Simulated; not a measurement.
# NdPd2LuRu2Si2, a composed functional: a self-consistent calculation at fixed positions

Program: an electronic-structure code (development build), plane waves with its own PAW datasets. The cell is a stack of two films. It was generated, and needn't be a real material.

## Input

Lengths are in Å, energies in eV and positions fractional. Keys for the starting density, mixing and convergence are left out.

```yaml
crystal:
  lattice:
    - [4.08366, -0.00022, 0.000868]
    - [2.041551, 5.188696, 0.001297]
    - [0.001707, 0.001335, 8.02398]
  atoms:
    - { symbol: Nd, position: [0.64286, 0.130765, 0.242267] }
    - { symbol: Pd, position: [0.906336, 0.565332, 0.114442] }
    - { symbol: Pd, position: [0.345828, 0.702524, 0.358936] }
    - { symbol: Lu, position: [0.34801, 0.618413, 0.73514] }
    - { symbol: Ru, position: [0.642417, 0.039217, 0.838039] }
    - { symbol: Ru, position: [0.072061, 0.202583, 0.62309] }
    - { symbol: Si, position: [0.140074, 0.079625, 0.855326] }
    - { symbol: Si, position: [0.609034, 0.140214, 0.600696] }
kpoints:
  mp_grid: { grid: [5, 4, 3], shift: [0.0, 0.0, 0.0] }
magnetization:
  spin_polarized: false
scf:
  occupations: { method: fermi_dirac }
  lower_state_search: "off"
hamiltonian:
  pseudopotentials: { kind: paw }
  xc: { exchange: { b88: 0.54, rpw86: 0.46 }, correlation: lyp }
basis:
  ecutwfc: 420
```

## Result

- Free energy: -49230.6917 eV per cell, -6153.8365 eV per atom (its zero depends on the PAW datasets)
- Energy extrapolated to zero smearing: -49230.3918 eV per cell
- Valence electrons: 115
- k-points at the start of the run: 31
- Spin: not polarised

Electrons near each atom are the smooth valence density's integral over a sphere (radii in Å: Nd 1.40, Pd 1.40, Lu 1.40, Ru 1.40, Si 1.40). The spheres may overlap, only waves up to 11 Å⁻¹ are summed, and the values aren't ionic charges.

| Atom | Electrons |
|---|---|
| Nd 1 | 11.47 |
| Pd 2 | 17.09 |
| Pd 3 | 17.13 |
| Lu 4 | 22.88 |
| Ru 5 | 16.18 |
| Ru 6 | 16.09 |
| Si 7 | 5.55 |
| Si 8 | 5.41 |

Long-wave Fourier components of the smooth valence density, as its integral over the cell times exp(-iG·r), in electrons:

| h k l | d, Å | Re | Im |
|---|---|---|---|
| 0 0 1 | 8.024 | -3.05 | 14.5 |
| 0 1 0 | 5.189 | -6.46 | 8.49 |
| 0 1 1 | 4.358 | 5.15 | 7.96 |
| 0 1 -1 | 4.356 | -8.77 | -4.54 |
| 0 0 2 | 4.012 | -34.1 | -5.84 |
| 1 0 0 | 3.800 | -9.85 | -9.13 |
| 1 1 0 | 3.800 | 13.4 | 4.96 |
| 1 1 1 | 3.435 | -21.3 | 22.3 |
| 1 0 1 | 3.435 | 18.3 | 13.9 |
| 1 0 -1 | 3.434 | -9.53 | 26.3 |
| 1 1 -1 | 3.434 | -18.5 | 0.59 |
| 0 1 2 | 3.174 | -9.96 | 8.20 |
| 0 1 -2 | 3.173 | 15.6 | -23.4 |
| 1 1 2 | 2.760 | -30.4 | 3.74 |

This state isn't known to be the ground state.
